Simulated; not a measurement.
# Cd4O6Hf4, r2SCAN: a self-consistent calculation at fixed positions

Program: an electronic-structure code (development build), plane waves with its own PAW datasets. The cell is a known structure type with other elements put in, at an estimated volume. It was generated, and needn't be a real material.

## Input

Lengths are in Å, energies in eV and positions fractional. Keys for the starting density, mixing and convergence are left out.

```yaml
crystal:
  lattice:
    - [5.885017, 0.0, 0.0]
    - [0.0, 6.165649, 0.0]
    - [-2.647762, 0.0, 5.428724]
  atoms:
    - { symbol: Cd, position: [0.33, 0.1243, 0.0676] }
    - { symbol: Cd, position: [0.67, 0.6243, 0.4324] }
    - { symbol: Cd, position: [0.67, 0.8757, 0.9324] }
    - { symbol: Cd, position: [0.33, 0.3757, 0.5676] }
    - { symbol: O, position: [0.3984, 0.3856, 0.2673] }
    - { symbol: O, position: [0.6016, 0.8856, 0.2327] }
    - { symbol: O, position: [0.6016, 0.6144, 0.7327] }
    - { symbol: O, position: [0.3984, 0.1144, 0.7673] }
    - { symbol: Hf, position: [0.1809, 0.8502, 0.4224] }
    - { symbol: Hf, position: [0.8191, 0.3502, 0.0776] }
    - { symbol: Hf, position: [0.8191, 0.1498, 0.5776] }
    - { symbol: Hf, position: [0.1809, 0.6498, 0.9224] }
    - { symbol: O, position: [0.0, 0.0, 0.0] }
    - { symbol: O, position: [0.0, 0.5, 0.5] }
kpoints:
  mp_grid: { grid: [4, 3, 4], shift: [0.5, 0.5, 0.0] }
magnetization:
  spin_polarized: false
scf:
  occupations: { method: cold, width: 0.0276 }
  lower_state_search: "off"
hamiltonian:
  pseudopotentials: { kind: paw }
  xc: r2scan
basis:
  ecutwfc: 500
```

## Result

- Free energy: -99403.4711 eV per cell, -7100.2479 eV per atom (its zero depends on the PAW datasets)
- Energy extrapolated to zero smearing: -99403.4715 eV per cell
- Valence electrons: 220
- k-points at the start of the run: 16
- Spin: not polarised

Electrons near each atom are the smooth valence density's integral over a sphere (radii in Å: Cd 1.40, O 0.95, Hf 1.40). The spheres may overlap, only waves up to 11 Å⁻¹ are summed, and the values aren't ionic charges.

| Atom | Electrons |
|---|---|
| Cd 1 | 19.63 |
| Cd 2 | 19.63 |
| Cd 3 | 19.63 |
| Cd 4 | 19.63 |
| O 5 | 5.79 |
| O 6 | 5.79 |
| O 7 | 5.79 |
| O 8 | 5.79 |
| Hf 9 | 23.76 |
| Hf 10 | 23.76 |
| Hf 11 | 23.76 |
| Hf 12 | 23.76 |
| O 13 | 5.80 |
| O 14 | 5.80 |

Long-wave Fourier components of the smooth valence density, as its integral over the cell times exp(-iG·r), in electrons:

| h k l | d, Å | Re | Im |
|---|---|---|---|
| 1 0 0 | 5.289 | -2.29 | 0.00 |
| 0 1 1 | 4.074 | 10.2 | 0.00 |
| 0 1 -1 | 4.074 | 10.2 | 0.00 |
| 1 1 0 | 4.015 | 12.6 | 0.00 |
| 1 -1 0 | 4.015 | -12.6 | 0.00 |
| 1 1 -1 | 3.909 | -1.54 | 0.00 |
| 1 -1 -1 | 3.909 | -1.54 | 0.00 |
| 0 2 0 | 3.083 | -9.69 | 0.00 |
| 1 0 -2 | 3.010 | 3.51 | 0.00 |
| 1 1 1 | 2.812 | -45.4 | 0.00 |
| 1 -1 1 | 2.812 | -45.4 | 0.00 |
| 0 0 2 | 2.714 | 61.3 | 0.00 |
| 1 1 -2 | 2.705 | 19.1 | 0.00 |
| 1 -1 -2 | 2.705 | -19.1 | 0.00 |

This state isn't known to be the ground state.
